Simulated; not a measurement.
# Zr2C2, r2SCAN: a self-consistent calculation at fixed positions

Program: an electronic-structure code (development build), plane waves with its own PAW datasets. The cell is strained, with displaced atoms. It was generated, and needn't be a real material.

## Input

Lengths are in Å, energies in eV and positions fractional. Keys for the starting density, mixing and convergence are left out.

```yaml
crystal:
  lattice:
    - [-2.413946, 4.828219, 2.414947]
    - [2.413789, 0.000323, 2.414145]
    - [2.414011, 2.414091, 0.000102]
  atoms:
    - { symbol: Zr, position: [0.983578, 0.927155, 0.068026] }
    - { symbol: Zr, position: [0.482972, 0.476841, 0.994479] }
    - { symbol: C, position: [0.256024, 0.806603, 0.417256] }
    - { symbol: C, position: [0.70725, 0.230954, 0.448526] }
kpoints:
  mp_grid: { grid: [3, 6, 6], shift: [0.5, 0.0, 0.5] }
magnetization:
  spin_polarized: false
scf:
  occupations: { method: fermi_dirac }
  lower_state_search: "off"
hamiltonian:
  pseudopotentials: { kind: paw }
  xc: r2scan
basis:
  ecutwfc: 500
```

## Result

- Free energy: -8896.4298 eV per cell, -2224.1075 eV per atom (its zero depends on the PAW datasets)
- Energy extrapolated to zero smearing: -8896.4278 eV per cell
- Valence electrons: 32
- k-points at the start of the run: 54
- Spin: not polarised

Electrons near each atom are the smooth valence density's integral over a sphere (radii in Å: Zr 1.40, C 1.06). The spheres may overlap, only waves up to 11 Å⁻¹ are summed, and the values aren't ionic charges.

| Atom | Electrons |
|---|---|
| Zr 1 | 10.06 |
| Zr 2 | 10.25 |
| C 3 | 3.83 |
| C 4 | 3.80 |

Long-wave Fourier components of the smooth valence density, as its integral over the cell times exp(-iG·r), in electrons:

| h k l | d, Å | Re | Im |
|---|---|---|---|
| 1 0 0 | 5.576 | -1.09 | -0.16 |
| 0 1 0 | 2.911 | 0.60 | 1.56 |
| 0 1 1 | 2.911 | -0.58 | -1.07 |
| 1 0 1 | 2.911 | -0.04 | -2.48 |
| 2 0 0 | 2.788 | 6.34 | 1.27 |
| 1 1 1 | 2.788 | 6.57 | 0.47 |
| 0 0 1 | 2.788 | 6.19 | -3.96 |
| 1 -1 0 | 2.787 | 6.06 | -3.15 |
| 1 1 0 | 2.414 | 11.4 | 3.37 |
| 2 0 1 | 2.414 | 11.3 | 2.36 |
| 1 -1 -1 | 2.414 | 12.4 | -0.72 |
| 2 1 1 | 2.216 | 1.29 | 0.09 |
| 1 0 -1 | 2.215 | 0.23 | 1.44 |
| 2 -1 0 | 2.215 | 0.04 | -1.14 |

This state isn't known to be the ground state.
